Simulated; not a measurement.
# Rh8B4, PBE: a self-consistent calculation at fixed positions

Program: an electronic-structure code (development build), plane waves with its own PAW datasets. The cell matches entry 2310098 of the Crystallography Open Database, at 1.032 times its volume per atom.

## Input

Lengths are in Å, energies in eV and positions fractional. Keys for the starting density, mixing and convergence are left out.

```yaml
crystal:
  lattice:
    - [5.477195, 0.0, 0.0]
    - [0.0, 4.022, 0.0]
    - [0.0, 0.0, 7.518512]
  atoms:
    - { symbol: Rh, position: [0.167, 0.25, 0.577] }
    - { symbol: Rh, position: [0.333, 0.75, 0.077] }
    - { symbol: Rh, position: [0.667, 0.25, 0.923] }
    - { symbol: Rh, position: [0.833, 0.75, 0.423] }
    - { symbol: Rh, position: [0.026, 0.25, 0.2] }
    - { symbol: Rh, position: [0.474, 0.75, 0.7] }
    - { symbol: Rh, position: [0.526, 0.25, 0.3] }
    - { symbol: Rh, position: [0.974, 0.75, 0.8] }
    - { symbol: B, position: [0.73, 0.25, 0.6] }
    - { symbol: B, position: [0.77, 0.75, 0.1] }
    - { symbol: B, position: [0.23, 0.25, 0.9] }
    - { symbol: B, position: [0.27, 0.75, 0.4] }
kpoints:
  mp_grid: { grid: [4, 5, 3], shift: [0.0, 0.5, 0.0] }
magnetization:
  spin_polarized: false
scf:
  occupations: { method: fermi_dirac }
  lower_state_search: "off"
hamiltonian:
  pseudopotentials: { kind: paw }
  xc: pbe
basis:
  ecutwfc: 420
```

## Result

- Free energy: -51844.2859 eV per cell, -4320.3572 eV per atom (its zero depends on the PAW datasets)
- Energy extrapolated to zero smearing: -51844.1016 eV per cell
- Valence electrons: 148
- k-points at the start of the run: 18
- Spin: not polarised

Electrons near each atom are the smooth valence density's integral over a sphere (radii in Å: Rh 1.40, B 1.15). The spheres may overlap, only waves up to 11 Å⁻¹ are summed, and the values aren't ionic charges.

| Atom | Electrons |
|---|---|
| Rh 1 | 16.14 |
| Rh 2 | 16.14 |
| Rh 3 | 16.14 |
| Rh 4 | 16.14 |
| Rh 5 | 16.06 |
| Rh 6 | 16.06 |
| Rh 7 | 16.06 |
| Rh 8 | 16.06 |
| B 9 | 2.36 |
| B 10 | 2.36 |
| B 11 | 2.36 |
| B 12 | 2.36 |

Long-wave Fourier components of the smooth valence density, as its integral over the cell times exp(-iG·r), in electrons:

| h k l | d, Å | Re | Im |
|---|---|---|---|
| 1 0 1 | 4.427 | -6.56 | 0.00 |
| 1 0 -1 | 4.427 | -6.56 | 0.00 |
| 0 0 2 | 3.759 | -9.89 | 0.00 |
| 0 1 1 | 3.546 | -19.6 | 0.00 |
| 0 1 -1 | 3.546 | 19.6 | 0.00 |
| 1 0 2 | 3.099 | -30.5 | 0.00 |
| 1 0 -2 | 3.099 | 30.5 | 0.00 |
| 1 1 1 | 2.977 | 26.3 | 0.00 |
| 1 1 -1 | 2.977 | 26.3 | 0.00 |
| 1 -1 1 | 2.977 | -26.3 | 0.00 |
| 1 -1 -1 | 2.977 | -26.3 | 0.00 |
| 2 0 0 | 2.739 | 13.4 | 0.00 |
| 2 0 1 | 2.573 | 4.10 | 0.00 |
| 2 0 -1 | 2.573 | -4.10 | 0.00 |

This state isn't known to be the ground state.
